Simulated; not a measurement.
# Ba2BiLuO6, PBE: a self-consistent calculation at fixed positions

Program: an electronic-structure code (development build), plane waves with its own PAW datasets. The cell is a known structure type with other elements put in, at an estimated volume. It was generated, and needn't be a real material.

## Input

Lengths are in Å, energies in eV and positions fractional. Keys for the starting density, mixing and convergence are left out.

```yaml
crystal:
  lattice:
    - [0.0, 4.242375, 4.242375]
    - [4.242375, 0.0, 4.242375]
    - [4.242375, 4.242375, 0.0]
  atoms:
    - { symbol: Ba, position: [0.25, 0.25, 0.25] }
    - { symbol: Ba, position: [0.75, 0.75, 0.75] }
    - { symbol: Bi, position: [0.0, 0.0, 0.0] }
    - { symbol: Lu, position: [0.5, 0.5, 0.5] }
    - { symbol: O, position: [0.754, 0.246, 0.246] }
    - { symbol: O, position: [0.246, 0.754, 0.246] }
    - { symbol: O, position: [0.246, 0.754, 0.754] }
    - { symbol: O, position: [0.754, 0.246, 0.754] }
    - { symbol: O, position: [0.246, 0.246, 0.754] }
    - { symbol: O, position: [0.754, 0.754, 0.246] }
kpoints:
  mp_grid: { grid: [4, 4, 4], shift: [0.0, 0.0, 0.0] }
magnetization:
  spin_polarized: false
scf:
  occupations: { method: fermi_dirac }
  lower_state_search: "off"
hamiltonian:
  pseudopotentials: { kind: paw }
  xc: pbe
basis:
  ecutwfc: 420
```

## Result

- Free energy: -42441.7382 eV per cell, -4244.1738 eV per atom (its zero depends on the PAW datasets)
- Energy extrapolated to zero smearing: -42441.7382 eV per cell
- Valence electrons: 96
- k-points at the start of the run: 8
- Spin: not polarised

Electrons near each atom are the smooth valence density's integral over a sphere (radii in Å: Ba 1.40, Bi 1.40, Lu 1.40, O 0.95). The spheres may overlap, only waves up to 11 Å⁻¹ are summed, and the values aren't ionic charges.

| Atom | Electrons |
|---|---|
| Ba 1 | 7.36 |
| Ba 2 | 7.36 |
| Bi 3 | 13.27 |
| Lu 4 | 23.36 |
| O 5 | 5.70 |
| O 6 | 5.70 |
| O 7 | 5.70 |
| O 8 | 5.70 |
| O 9 | 5.70 |
| O 10 | 5.70 |

Long-wave Fourier components of the smooth valence density, as its integral over the cell times exp(-iG·r), in electrons:

| h k l | d, Å | Re | Im |
|---|---|---|---|
| 0 0 1 | 4.899 | -9.10 | 0.00 |
| 0 1 0 | 4.899 | -9.10 | 0.00 |
| 1 0 0 | 4.899 | -9.10 | 0.00 |
| 1 1 1 | 4.899 | -9.10 | 0.00 |
| 0 1 1 | 4.242 | 30.0 | 0.00 |
| 1 0 1 | 4.242 | 30.0 | 0.00 |
| 1 1 0 | 4.242 | 30.0 | 0.00 |
| 0 1 -1 | 3.000 | 22.7 | 0.00 |
| 1 0 -1 | 3.000 | 22.7 | 0.00 |
| 1 1 2 | 3.000 | 22.7 | 0.00 |
| 1 2 1 | 3.000 | 22.7 | 0.00 |
| 1 -1 0 | 3.000 | 22.7 | 0.00 |
| 2 1 1 | 3.000 | 22.7 | 0.00 |
| 0 1 2 | 2.558 | -9.26 | 0.00 |

This state isn't known to be the ground state.
